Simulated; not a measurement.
# Pt4Ho2, PBE: a self-consistent calculation at fixed positions

Program: an electronic-structure code (development build), plane waves with its own PAW datasets. The cell is strained, with displaced atoms. It was generated, and needn't be a real material.

## Input

Lengths are in Å, energies in eV and positions fractional. Keys for the starting density, mixing and convergence are left out.

```yaml
crystal:
  lattice:
    - [-0.012364, 3.775626, 3.724448]
    - [3.640975, 0.03765, 3.674434]
    - [3.649831, 3.734468, 0.028794]
  atoms:
    - { symbol: Pt, position: [0.647647, 0.592148, 0.629474] }
    - { symbol: Pt, position: [0.154021, 0.62278, 0.555156] }
    - { symbol: Pt, position: [0.640229, 0.607153, 0.158881] }
    - { symbol: Pt, position: [0.65364, 0.128049, 0.58173] }
    - { symbol: Ho, position: [0.993632, 0.982278, 0.052401] }
    - { symbol: Ho, position: [0.272558, 0.18665, 0.260035] }
kpoints:
  mp_grid: { grid: [4, 4, 4], shift: [0.5, 0.0, 0.5] }
magnetization:
  spin_polarized: false
scf:
  occupations: { method: fermi_dirac }
  lower_state_search: "off"
hamiltonian:
  pseudopotentials: { kind: paw }
  xc: pbe
basis:
  ecutwfc: 420
```

## Result

- Free energy: -72728.8660 eV per cell, -12121.4777 eV per atom (its zero depends on the PAW datasets)
- Energy extrapolated to zero smearing: -72728.2038 eV per cell
- Valence electrons: 114
- k-points at the start of the run: 32
- Spin: not polarised

Electrons near each atom are the smooth valence density's integral over a sphere (radii in Å: Pt 1.40, Ho 1.40). The spheres may overlap, only waves up to 11 Å⁻¹ are summed, and the values aren't ionic charges.

| Atom | Electrons |
|---|---|
| Pt 1 | 17.40 |
| Pt 2 | 17.52 |
| Pt 3 | 17.64 |
| Pt 4 | 17.54 |
| Ho 5 | 19.28 |
| Ho 6 | 19.22 |

Long-wave Fourier components of the smooth valence density, as its integral over the cell times exp(-iG·r), in electrons:

| h k l | d, Å | Re | Im |
|---|---|---|---|
| 1 0 0 | 4.301 | -3.01 | 6.17 |
| 1 1 1 | 4.281 | -4.91 | -6.87 |
| 0 0 1 | 4.238 | -12.5 | -11.9 |
| 0 1 0 | 4.224 | 0.07 | 2.56 |
| 1 0 1 | 3.736 | -0.71 | -2.08 |
| 1 1 0 | 3.684 | 6.02 | -1.99 |
| 0 1 1 | 3.651 | 6.39 | -7.38 |
| 2 1 1 | 2.651 | 24.2 | -4.67 |
| 1 -1 0 | 2.612 | 22.1 | -8.95 |
| 1 1 2 | 2.610 | 20.6 | 8.60 |
| 1 0 -1 | 2.601 | 24.3 | 2.70 |
| 0 1 -1 | 2.596 | 21.6 | 8.67 |
| 1 2 1 | 2.586 | 21.9 | 5.01 |
| 2 0 1 | 2.260 | 24.8 | 19.0 |

This state isn't known to be the ground state.
